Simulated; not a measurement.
# O8In4Ag4, PBE: a self-consistent calculation at fixed positions

Program: an electronic-structure code (development build), plane waves with its own PAW datasets. The cell is disordered. It was generated, and needn't be a real material.

## Input

Lengths are in Å, energies in eV and positions fractional. Keys for the starting density, mixing and convergence are left out.

```yaml
crystal:
  lattice:
    - [6.256917, -0.43993, 0.355455]
    - [-0.285242, 6.477435, -0.40779]
    - [-1.779965, 0.465701, 6.74075]
  atoms:
    - { symbol: O, position: [0.740607, 0.664363, 0.393434] }
    - { symbol: O, position: [0.315743, 0.120756, 0.140014] }
    - { symbol: O, position: [0.058381, 0.427093, 0.675685] }
    - { symbol: O, position: [0.002971, 0.779069, 0.583414] }
    - { symbol: O, position: [0.8832, 0.220327, 0.487501] }
    - { symbol: O, position: [0.638109, 0.038393, 0.336516] }
    - { symbol: O, position: [0.02209, 0.55608, 0.402432] }
    - { symbol: O, position: [0.988819, 0.075629, 0.108831] }
    - { symbol: In, position: [0.374669, 0.81712, 0.497539] }
    - { symbol: In, position: [0.727236, 0.099859, 0.777923] }
    - { symbol: In, position: [0.102649, 0.701487, 0.08751] }
    - { symbol: In, position: [0.579677, 0.785851, 0.062159] }
    - { symbol: Ag, position: [0.343666, 0.350615, 0.431676] }
    - { symbol: Ag, position: [0.211852, 0.090875, 0.773988] }
    - { symbol: Ag, position: [0.733039, 0.357185, 0.145805] }
    - { symbol: Ag, position: [0.721484, 0.566764, 0.73871] }
kpoints:
  mp_grid: { grid: [3, 3, 3], shift: [0.0, 0.0, 0.5] }
magnetization:
  spin_polarized: false
scf:
  occupations: { method: fermi_dirac }
  lower_state_search: "off"
hamiltonian:
  pseudopotentials: { kind: paw }
  xc: pbe
basis:
  ecutwfc: 420
```

## Result

- Free energy: -57265.9103 eV per cell, -3579.1194 eV per atom (its zero depends on the PAW datasets)
- Energy extrapolated to zero smearing: -57265.7322 eV per cell
- Valence electrons: 176
- k-points at the start of the run: 14
- Spin: not polarised

Electrons near each atom are the smooth valence density's integral over a sphere (radii in Å: O 0.95, In 1.40, Ag 1.40). The spheres may overlap, only waves up to 11 Å⁻¹ are summed, and the values aren't ionic charges.

| Atom | Electrons |
|---|---|
| O 1 | 5.31 |
| O 2 | 5.28 |
| O 3 | 5.29 |
| O 4 | 5.30 |
| O 5 | 5.26 |
| O 6 | 5.33 |
| O 7 | 5.30 |
| O 8 | 5.31 |
| In 9 | 11.24 |
| In 10 | 11.25 |
| In 11 | 11.25 |
| In 12 | 11.27 |
| Ag 13 | 17.77 |
| Ag 14 | 17.82 |
| Ag 15 | 17.80 |
| Ag 16 | 17.87 |

Long-wave Fourier components of the smooth valence density, as the integral over the cell of the density times exp(-iG·r), in electrons:

| h k l | d, Å | Re | Im |
|---|---|---|---|
| 0 0 1 | 6.840 | -10.1 | 2.08 |
| 0 1 0 | 6.452 | -5.82 | -7.90 |
| 1 0 0 | 6.109 | -0.56 | 10.7 |
| 1 0 -1 | 5.100 | 2.86 | 6.63 |
| 1 -1 0 | 4.718 | -0.58 | -19.3 |
| 0 1 -1 | 4.710 | 13.2 | -6.85 |
| 0 1 1 | 4.677 | 11.2 | 11.7 |
| 1 1 0 | 4.199 | -7.25 | -20.1 |
| 1 -1 -1 | 4.193 | -11.8 | -23.0 |
| 1 0 1 | 4.156 | 3.30 | 22.8 |
| 1 1 -1 | 3.834 | -7.54 | -5.65 |
| 1 -1 1 | 3.634 | 1.46 | 6.91 |
| 0 0 2 | 3.420 | -6.31 | -14.0 |
| 1 1 1 | 3.369 | 29.7 | -20.0 |

This state isn't known to be the ground state.
